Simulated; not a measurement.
# Se2Pd2, PBE with spin-orbit coupling: a self-consistent calculation at fixed positions

Program: an electronic-structure code (development build), plane waves with its own PAW datasets. The cell is a known structure type with other elements put in, then strained and with its atoms displaced. It was generated, and needn't be a real material.

## Input

Lengths are in Å, energies in eV and positions fractional. Keys for the starting density, mixing and convergence are left out.

```yaml
crystal:
  lattice:
    - [1.951015, 3.375305, 0.002396]
    - [-1.951295, 3.375466, 0.002133]
    - [0.000344, 0.00342, 5.103791]
  atoms:
    - { symbol: Se, position: [0.404588, 0.273305, 0.237251] }
    - { symbol: Se, position: [0.72559, 0.637442, 0.735343] }
    - { symbol: Pd, position: [0.020273, 0.028037, 0.973404], spin: 1, spin_axis: [7.0e-05, 0.00067, 1.0] }
    - { symbol: Pd, position: [0.975766, 0.03176, 0.509289], spin: 1, spin_axis: [7.0e-05, 0.00067, 1.0] }
kpoints:
  mp_grid: { grid: [5, 5, 4], shift: [0.5, 0.5, 0.0] }
magnetization:
  noncollinear: true
  spin_orbit: true
scf:
  occupations: { method: fermi_dirac }
hamiltonian:
  pseudopotentials: { kind: paw_fr }
  xc: pbe
basis:
  ecutwfc: 420
```

## Result

- Free energy: -24888.1134 eV per cell, -6222.0284 eV per atom (its zero depends on the PAW datasets)
- Energy extrapolated to zero smearing: -24888.0836 eV per cell
- Valence electrons: 68
- k-points at the start of the run: 100
- Spin: spinor wavefunctions, with every site's spin moment under 0.01 μB

Electrons near each atom are the smooth valence density's integral over a sphere (radii in Å: Se 1.40, Pd 1.40). The spheres may overlap, only waves up to 11 Å⁻¹ are summed, and the values aren't ionic charges.

| Atom | Electrons |
|---|---|
| Se 1 | 15.15 |
| Se 2 | 15.29 |
| Pd 3 | 17.67 |
| Pd 4 | 17.71 |

Long-wave Fourier components of the smooth valence density, as the integral over the cell of the density times exp(-iG·r), in electrons:

| h k l | d, Å | Re | Im |
|---|---|---|---|
| 0 0 1 | 5.104 | -0.34 | 3.41 |
| 0 1 0 | 3.379 | 15.6 | -7.41 |
| 1 0 0 | 3.378 | 13.7 | 5.25 |
| 1 1 0 | 3.375 | 12.0 | -2.74 |
| 1 0 1 | 2.818 | -16.6 | 4.97 |
| 0 1 1 | 2.818 | -17.2 | -4.01 |
| 1 1 1 | 2.817 | 17.4 | -1.07 |
| 0 1 -1 | 2.817 | 18.0 | 1.47 |
| 1 0 -1 | 2.816 | 15.3 | -13.9 |
| 1 1 -1 | 2.814 | -18.1 | -1.48 |
| 0 0 2 | 2.552 | 0.46 | -1.18 |
| 1 0 2 | 2.037 | 23.4 | -0.11 |
| 1 1 2 | 2.037 | 23.6 | -0.65 |
| 0 1 2 | 2.037 | 20.8 | 1.70 |

This state isn't known to be the ground state.
